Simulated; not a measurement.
# Br6SnRb, PBE with spin-orbit coupling: a self-consistent calculation at fixed positions

Program: an electronic-structure code (development build), plane waves with its own PAW datasets. The cell is a crystal's, with a point defect. It was generated, and needn't be a real material.

## Input

Lengths are in Å, energies in eV and positions fractional. Keys for the starting density, mixing and convergence are left out.

```yaml
crystal:
  lattice:
    - [-0.021949, 5.32172, 5.308919]
    - [5.316797, 0.064108, 5.222862]
    - [5.223649, 5.142514, 0.157256]
  atoms:
    - { symbol: Br, position: [0.754087, 0.210147, 0.261054] }
    - { symbol: Br, position: [0.232604, 0.763667, 0.225391] }
    - { symbol: Br, position: [0.336765, 0.750395, 0.684159] }
    - { symbol: Br, position: [0.758168, 0.250223, 0.762858] }
    - { symbol: Br, position: [0.246303, 0.251186, 0.761525] }
    - { symbol: Br, position: [0.755245, 0.809962, 0.239775] }
    - { symbol: Sn, position: [0.485806, 0.545498, 0.457253] }
    - { symbol: Rb, position: [0.232936, 0.246092, 0.292252] }
kpoints:
  mp_grid: { grid: [3, 3, 3], shift: [0.5, 0.5, 0.0] }
magnetization:
  noncollinear: true
  spin_orbit: true
scf:
  occupations: { method: fermi_dirac }
hamiltonian:
  pseudopotentials: { kind: paw_fr }
  xc: pbe
total_charge: 2
basis:
  ecutwfc: 420
```

## Result

- Free energy: -26004.0936 eV per cell, -3250.5117 eV per atom (its zero depends on the PAW datasets)
- Energy extrapolated to zero smearing: -26003.9060 eV per cell
- Valence electrons: 63
- k-points at the start of the run: 14
- Spin: spinor wavefunctions, with every site's spin moment under 0.01 μB

Electrons near each atom are the smooth valence density's integral over a sphere (radii in Å: Br 1.40, Sn 1.40, Rb 1.40). The spheres may overlap, only waves up to 11 Å⁻¹ are summed, and the values aren't ionic charges.

| Atom | Electrons |
|---|---|
| Br 1 | 5.74 |
| Br 2 | 5.89 |
| Br 3 | 6.02 |
| Br 4 | 5.72 |
| Br 5 | 5.79 |
| Br 6 | 5.77 |
| Sn 7 | 12.11 |
| Rb 8 | 7.42 |

Long-wave Fourier components of the smooth valence density, as its integral over the cell times exp(-iG·r), in electrons:

| h k l | d, Å | Re | Im |
|---|---|---|---|
| 1 0 0 | 6.141 | -12.5 | -7.30 |
| 1 1 1 | 6.107 | -5.90 | 5.82 |
| 0 1 0 | 6.004 | -7.22 | -3.95 |
| 0 0 1 | 5.864 | -13.6 | -10.1 |
| 0 1 1 | 5.280 | 15.1 | -3.69 |
| 1 0 1 | 5.195 | 14.0 | 3.08 |
| 1 1 0 | 5.183 | 14.0 | -2.73 |
| 2 1 1 | 3.758 | 6.42 | 0.62 |
| 1 -1 0 | 3.745 | 6.82 | 7.82 |
| 1 2 1 | 3.725 | 7.86 | -0.96 |
| 1 0 -1 | 3.672 | 8.13 | 3.14 |
| 1 1 2 | 3.662 | 6.24 | -2.28 |
| 0 1 -1 | 3.586 | 5.22 | -1.83 |
| 1 -1 -1 | 3.195 | -8.50 | 1.82 |

A later search on this cell and these settings reached a state 1.1 meV per atom lower, so the state above isn't the ground state.
